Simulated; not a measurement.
# SbMn2Na3O6, PBE: a self-consistent calculation at fixed positions

Program: an electronic-structure code (development build), plane waves with its own PAW datasets. The cell is disordered. It was generated, and needn't be a real material.

## Input

Lengths are in Å, energies in eV and positions fractional. Keys for the starting density, mixing and convergence are left out.

```yaml
crystal:
  lattice:
    - [4.602954, 0.689439, -0.948617]
    - [0.090272, 5.419934, -0.080731]
    - [-0.354864, -0.560502, 6.388232]
  atoms:
    - { symbol: Sb, position: [0.049579, 0.681628, 0.828206] }
    - { symbol: Mn, position: [0.263995, 0.931928, 0.403338] }
    - { symbol: Mn, position: [0.267471, 0.482122, 0.1955] }
    - { symbol: Na, position: [0.885456, 0.130118, 0.034699] }
    - { symbol: Na, position: [0.846746, 0.464724, 0.417948] }
    - { symbol: Na, position: [0.456782, 0.345486, 0.665801] }
    - { symbol: O, position: [0.897256, 0.88311, 0.529722] }
    - { symbol: O, position: [0.59965, 0.732087, 0.643029] }
    - { symbol: O, position: [0.33534, 0.910218, 0.749594] }
    - { symbol: O, position: [0.810403, 0.80683, 0.217089] }
    - { symbol: O, position: [0.648379, 0.081245, 0.356875] }
    - { symbol: O, position: [0.375234, 0.040037, 0.007468] }
kpoints:
  mp_grid: { grid: [4, 4, 3], shift: [0.0, 0.5, 0.0] }
magnetization:
  spin_polarized: false
scf:
  occupations: { method: fermi_dirac }
  lower_state_search: "off"
hamiltonian:
  pseudopotentials: { kind: paw }
  xc: pbe
basis:
  ecutwfc: 420
```

## Result

- Free energy: -22124.0749 eV per cell, -1843.6729 eV per atom (its zero depends on the PAW datasets)
- Energy extrapolated to zero smearing: -22123.8536 eV per cell
- Valence electrons: 108
- k-points at the start of the run: 24
- Spin: not polarised

Electrons near each atom are the smooth valence density's integral over a sphere (radii in Å: Sb 1.40, Mn 1.40, Na 1.40, O 0.95). The spheres may overlap, only waves up to 11 Å⁻¹ are summed, and the values aren't ionic charges.

| Atom | Electrons |
|---|---|
| Sb 1 | 13.25 |
| Mn 2 | 14.28 |
| Mn 3 | 14.13 |
| Na 4 | 8.52 |
| Na 5 | 8.63 |
| Na 6 | 8.43 |
| O 7 | 5.52 |
| O 8 | 5.59 |
| O 9 | 5.52 |
| O 10 | 5.38 |
| O 11 | 5.45 |
| O 12 | 5.42 |

Long-wave Fourier components of the smooth valence density, as its integral over the cell times exp(-iG·r), in electrons:

| h k l | d, Å | Re | Im |
|---|---|---|---|
| 0 0 1 | 6.181 | -9.37 | -7.20 |
| 0 1 0 | 5.337 | 6.84 | 14.2 |
| 1 0 0 | 4.533 | 3.68 | -12.2 |
| 1 0 -1 | 4.196 | 8.37 | -2.56 |
| 0 1 -1 | 4.171 | 5.92 | -4.84 |
| 0 1 1 | 3.920 | -10.6 | -6.76 |
| 1 1 0 | 3.728 | -0.65 | 11.7 |
| 1 1 -1 | 3.620 | -0.20 | 11.2 |
| 1 0 1 | 3.281 | 6.89 | -7.90 |
| 1 -1 0 | 3.235 | -7.11 | -9.06 |
| 0 0 2 | 3.091 | -4.92 | 3.67 |
| 1 -1 -1 | 3.050 | -14.7 | 13.3 |
| 1 0 -2 | 2.920 | 5.22 | -1.19 |
| 1 1 1 | 2.887 | 0.94 | 12.0 |

This state isn't known to be the ground state.
